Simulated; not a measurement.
# F6TlCs3, PBE with spin-orbit coupling: a self-consistent calculation at fixed positions

Program: an electronic-structure code (development build), plane waves with its own PAW datasets. The cell matches entry 1529658 of the Crystallography Open Database, at 0.977 times its volume per atom.

## Input

Lengths are in Å, energies in eV and positions fractional. Keys for the starting density, mixing and convergence are left out.

```yaml
crystal:
  lattice:
    - [0.0, 6.736925, 0.0]
    - [6.736925, 0.0, 0.0]
    - [3.368462, 3.368462, -4.782324]
  atoms:
    - { symbol: F, position: [0.0, 0.29, 0.0] }
    - { symbol: F, position: [0.29, 0.0, 0.0] }
    - { symbol: F, position: [0.0, 0.71, 0.0] }
    - { symbol: F, position: [0.71, 0.0, 0.0] }
    - { symbol: Tl, position: [0.0, 0.0, 0.0] }
    - { symbol: F, position: [0.21, 0.21, 0.58] }
    - { symbol: F, position: [0.79, 0.79, 0.42] }
    - { symbol: Cs, position: [0.5, 0.5, 0.0] }
    - { symbol: Cs, position: [0.75, 0.25, 0.5] }
    - { symbol: Cs, position: [0.25, 0.75, 0.5] }
kpoints:
  mp_grid: { grid: [3, 3, 4], shift: [0.5, 0.5, 0.5] }
magnetization:
  noncollinear: true
  spin_orbit: true
scf:
  occupations: { method: fermi_dirac, width: 0.0131 }
hamiltonian:
  pseudopotentials: { kind: paw_fr }
  xc: pbe
basis:
  ecutwfc: 420
```

## Result

- Free energy: -33359.2830 eV per cell, -3335.9283 eV per atom (its zero depends on the PAW datasets)
- Energy extrapolated to zero smearing: -33359.2830 eV per cell
- Valence electrons: 82
- k-points at the start of the run: 12
- Spin: spinor wavefunctions, with every site's spin moment under 0.01 μB

Electrons near each atom are the smooth valence density's integral over a sphere (radii in Å: F 0.96, Tl 1.40, Cs 1.40). The spheres may overlap, only waves up to 11 Å⁻¹ are summed, and the values aren't ionic charges.

| Atom | Electrons |
|---|---|
| F 1 | 6.77 |
| F 2 | 6.77 |
| F 3 | 6.77 |
| F 4 | 6.77 |
| Tl 5 | 12.30 |
| F 6 | 6.75 |
| F 7 | 6.75 |
| Cs 8 | 6.70 |
| Cs 9 | 6.72 |
| Cs 10 | 6.72 |

Long-wave Fourier components of the smooth valence density, as its integral over the cell times exp(-iG·r), in electrons:

| h k l | d, Å | Re | Im |
|---|---|---|---|
| 0 1 0 | 5.508 | 17.4 | 0.00 |
| 1 0 0 | 5.508 | 17.4 | 0.00 |
| 0 1 1 | 5.508 | 17.4 | 0.00 |
| 1 0 1 | 5.508 | 17.4 | 0.00 |
| 0 0 1 | 4.782 | 18.6 | 0.00 |
| 1 1 1 | 4.764 | 10.5 | 0.00 |
| 1 -1 0 | 4.764 | 10.5 | 0.00 |
| 1 1 0 | 3.375 | 2.66 | 0.00 |
| 1 -1 1 | 3.375 | 2.66 | 0.00 |
| 1 -1 -1 | 3.375 | 2.66 | 0.00 |
| 1 1 2 | 3.375 | 2.66 | 0.00 |
| 0 2 1 | 3.369 | 32.1 | 0.00 |
| 2 0 1 | 3.369 | 32.1 | 0.00 |
| 0 1 2 | 2.882 | 4.59 | 0.00 |

This state isn't known to be the ground state.
